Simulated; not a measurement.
# Hf2Si2Se2, r2SCAN: a self-consistent calculation at fixed positions

Program: an electronic-structure code (development build), plane waves with its own PAW datasets. The cell is a slab in vacuum. It was generated, and needn't be a real material.

## Input

Lengths are in Å, energies in eV and positions fractional. Keys for the starting density, mixing and convergence are left out.

```yaml
crystal:
  lattice:
    - [8.280254, 0.0, 0.0]
    - [0.001568, 3.615487, 0.0]
    - [0.0, 0.0, 15.142355]
  atoms:
    - { symbol: Hf, position: [0.257707, 0.982649, 0.174751] }
    - { symbol: Hf, position: [0.741726, 0.496338, 0.063632] }
    - { symbol: Si, position: [0.996696, 0.012237, 0.061143] }
    - { symbol: Si, position: [0.005289, 0.495014, 0.174415] }
    - { symbol: Se, position: [0.617352, 0.972313, 0.179972] }
    - { symbol: Se, position: [0.389156, 0.51226, 0.06163] }
kpoints:
  mp_grid: { grid: [2, 5, 1], shift: [0.0, 0.5, 0.0] }
magnetization:
  spin_polarized: false
scf:
  occupations: { method: fermi_dirac }
  lower_state_search: "off"
hamiltonian:
  pseudopotentials: { kind: paw }
  xc: r2scan
basis:
  ecutwfc: 500
```

## Result

- Free energy: -43700.3378 eV per cell, -7283.3896 eV per atom (its zero depends on the PAW datasets)
- Energy extrapolated to zero smearing: -43700.2620 eV per cell
- Valence electrons: 92
- k-points at the start of the run: 6
- Spin: not polarised

Electrons near each atom are the smooth valence density's integral over a sphere (radii in Å: Hf 1.40, Si 1.40, Se 1.40). The spheres may overlap, only waves up to 11 Å⁻¹ are summed, and the values aren't ionic charges.

| Atom | Electrons |
|---|---|
| Hf 1 | 23.84 |
| Hf 2 | 23.83 |
| Si 3 | 3.31 |
| Si 4 | 3.32 |
| Se 5 | 15.04 |
| Se 6 | 15.06 |

Long-wave Fourier components of the smooth valence density, as the integral over the cell of the density times exp(-iG·r), in electrons:

| h k l | d, Å | Re | Im |
|---|---|---|---|
| 0 0 1 | 15.142 | 61.6 | -57.6 |
| 1 0 0 | 8.280 | -18.3 | 0.42 |
| 0 0 2 | 7.571 | 4.31 | -63.8 |
| 1 0 1 | 7.265 | -18.7 | 18.0 |
| 1 0 -1 | 7.265 | -6.07 | -5.34 |
| 1 0 2 | 5.588 | -2.03 | 29.4 |
| 1 0 -2 | 5.588 | 0.27 | 2.94 |
| 0 0 3 | 5.048 | -23.4 | -28.6 |
| 1 0 3 | 4.310 | 17.5 | 22.3 |
| 1 0 -3 | 4.310 | -7.92 | 10.3 |
| 2 0 0 | 4.140 | -33.0 | -0.33 |
| 2 0 1 | 3.994 | -28.4 | 26.6 |
| 2 0 -1 | 3.994 | -16.3 | -15.9 |
| 0 0 4 | 3.786 | -9.79 | -1.37 |

This state isn't known to be the ground state.
